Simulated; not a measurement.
# Pt2Ba2, r2SCAN with spin-orbit coupling: a self-consistent calculation at fixed positions

Program: an electronic-structure code (development build), plane waves with its own PAW datasets. The cell is strained, with displaced atoms. It was generated, and needn't be a real material.

## Input

Lengths are in Å, energies in eV and positions fractional. Keys for the starting density, mixing and convergence are left out.

```yaml
crystal:
  lattice:
    - [2.460155, 4.367757, -0.017947]
    - [-2.541046, 4.414459, -0.074746]
    - [0.060877, -0.057358, 5.467666]
  atoms:
    - { symbol: Pt, position: [0.00337, 0.999895, 0.98754] }
    - { symbol: Pt, position: [0.057133, 0.9442, 0.482433] }
    - { symbol: Ba, position: [0.345596, 0.397536, 0.2594] }
    - { symbol: Ba, position: [0.670853, 0.634368, 0.769223] }
kpoints:
  mp_grid: { grid: [4, 4, 4], shift: [0.0, 0.5, 0.0] }
magnetization:
  noncollinear: true
  spin_orbit: true
scf:
  occupations: { method: fermi_dirac }
hamiltonian:
  pseudopotentials: { kind: paw_fr }
  xc: r2scan
basis:
  ecutwfc: 500
```

## Result

- Free energy: -36928.7025 eV per cell, -9232.1756 eV per atom (its zero depends on the PAW datasets)
- Energy extrapolated to zero smearing: -36928.6880 eV per cell
- Valence electrons: 56
- k-points at the start of the run: 32
- Spin: spinor wavefunctions, with every site's spin moment under 0.01 μB

Electrons near each atom are the smooth valence density's integral over a sphere (radii in Å: Pt 1.40, Ba 1.40). The spheres may overlap, only waves up to 11 Å⁻¹ are summed, and the values aren't ionic charges.

| Atom | Electrons |
|---|---|
| Pt 1 | 17.04 |
| Pt 2 | 17.07 |
| Ba 3 | 7.51 |
| Ba 4 | 7.43 |

Long-wave Fourier components of the smooth valence density, as the integral over the cell of the density times exp(-iG·r), in electrons:

| h k l | d, Å | Re | Im |
|---|---|---|---|
| 0 0 1 | 5.466 | 0.47 | -0.54 |
| 1 1 0 | 4.390 | 26.3 | -0.05 |
| 0 1 0 | 4.379 | 19.2 | 5.75 |
| 1 0 0 | 4.311 | 21.5 | -4.98 |
| 0 1 -1 | 3.468 | 6.06 | -3.99 |
| 1 1 -1 | 3.458 | -8.48 | 0.75 |
| 1 0 1 | 3.400 | -6.92 | 4.79 |
| 1 1 1 | 3.389 | 7.97 | -2.49 |
| 1 0 -1 | 3.370 | 8.25 | 4.54 |
| 0 1 1 | 3.369 | -4.52 | -3.40 |
| 0 0 2 | 2.733 | 13.8 | 4.74 |
| 1 2 0 | 2.546 | 21.2 | 1.96 |
| 2 1 0 | 2.506 | 21.3 | -4.45 |
| 1 -1 0 | 2.500 | 19.8 | -5.78 |

This state isn't known to be the ground state.
